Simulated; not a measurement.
# Li2K4S2H4I6O2, a composed functional: a self-consistent calculation at fixed positions

Program: an electronic-structure code (development build), plane waves with its own PAW datasets. The cell is a stack of two films. It was generated, and needn't be a real material.

## Input

Lengths are in Å, energies in eV and positions fractional. Keys for the starting density, mixing and convergence are left out.

```yaml
crystal:
  lattice:
    - [4.600703, 0.019014, -0.084711]
    - [-0.125172, 8.041093, 0.251015]
    - [-0.273412, 0.426231, 14.54191]
  atoms:
    - { symbol: Li, position: [0.642202, 0.385028, 0.058863] }
    - { symbol: Li, position: [0.123456, 0.523959, 0.186775] }
    - { symbol: K, position: [0.148346, 0.932292, 0.2251] }
    - { symbol: K, position: [0.622962, 0.985019, 0.02642] }
    - { symbol: S, position: [0.138262, 0.2469, 0.110983] }
    - { symbol: S, position: [0.632019, 0.666667, 0.131787] }
    - { symbol: H, position: [0.641798, 0.579492, 0.484191] }
    - { symbol: H, position: [0.130452, 0.084295, 0.780266] }
    - { symbol: H, position: [0.634274, 0.550761, 0.386423] }
    - { symbol: H, position: [0.142926, 0.054799, 0.887226] }
    - { symbol: I, position: [0.607972, 0.20863, 0.662386] }
    - { symbol: I, position: [0.128003, 0.70724, 0.61612] }
    - { symbol: O, position: [0.619661, 0.502881, 0.441781] }
    - { symbol: O, position: [0.12074, 0.994709, 0.834737] }
    - { symbol: I, position: [0.087801, 0.609514, 0.960099] }
    - { symbol: I, position: [0.623171, 0.118035, 0.308659] }
    - { symbol: K, position: [0.132487, 0.33932, 0.459353] }
    - { symbol: K, position: [0.607513, 0.829959, 0.802141] }
    - { symbol: I, position: [0.862988, 0.415447, 0.806309] }
    - { symbol: I, position: [0.354265, 0.898704, 0.454439] }
kpoints:
  mp_grid: { grid: [4, 3, 2], shift: [0.0, 0.0, 0.5] }
magnetization:
  spin_polarized: false
scf:
  occupations: { method: fermi_dirac }
  lower_state_search: "off"
hamiltonian:
  pseudopotentials: { kind: paw }
  xc:
    exchange: { pbe: { weight: 1.0, kappa: 0.595, mu: 0.1864 } }
    correlation: pbe
basis:
  ecutwfc: 420
```

## Result

- Free energy: -54373.5395 eV per cell, -2718.6770 eV per atom (its zero depends on the PAW datasets)
- Energy extrapolated to zero smearing: -54373.5162 eV per cell
- Valence electrons: 172
- k-points at the start of the run: 12
- Spin: not polarised

Electrons near each atom are the smooth valence density's integral over a sphere (radii in Å: Li 1.40, K 1.40, S 1.32, H 0.66, I 1.40, O 0.95). The spheres may overlap, only waves up to 11 Å⁻¹ are summed, and the values aren't ionic charges.

| Atom | Electrons |
|---|---|
| Li 1 | 2.54 |
| Li 2 | 2.50 |
| K 3 | 7.93 |
| K 4 | 7.85 |
| S 5 | 5.20 |
| S 6 | 5.20 |
| H 7 | 1.23 |
| H 8 | 0.87 |
| H 9 | 1.32 |
| H 10 | 1.15 |
| I 11 | 15.08 |
| I 12 | 15.06 |
| O 13 | 6.15 |
| O 14 | 5.96 |
| I 15 | 15.03 |
| I 16 | 15.10 |
| K 17 | 7.82 |
| K 18 | 7.83 |
| I 19 | 15.01 |
| I 20 | 15.02 |

Long-wave Fourier components of the smooth valence density, as its integral over the cell times exp(-iG·r), in electrons:

| h k l | d, Å | Re | Im |
|---|---|---|---|
| 0 0 1 | 14.514 | -7.79 | 12.7 |
| 0 1 0 | 8.031 | 6.02 | 3.14 |
| 0 0 2 | 7.257 | 0.96 | 7.05 |
| 0 1 1 | 7.214 | -15.2 | -13.7 |
| 0 1 -1 | 6.854 | -7.17 | 23.5 |
| 0 1 2 | 5.554 | -11.6 | 24.0 |
| 0 1 -2 | 5.230 | -15.9 | 17.8 |
| 0 0 3 | 4.838 | -1.07 | -8.57 |
| 1 0 0 | 4.598 | -0.31 | -0.72 |
| 1 0 -1 | 4.430 | 26.7 | -5.50 |
| 1 0 1 | 4.338 | 12.5 | 24.8 |
| 0 1 3 | 4.259 | -5.57 | -6.78 |
| 0 1 -3 | 4.038 | 20.9 | -12.2 |
| 0 2 0 | 4.015 | 4.03 | -1.50 |

This state isn't known to be the ground state.
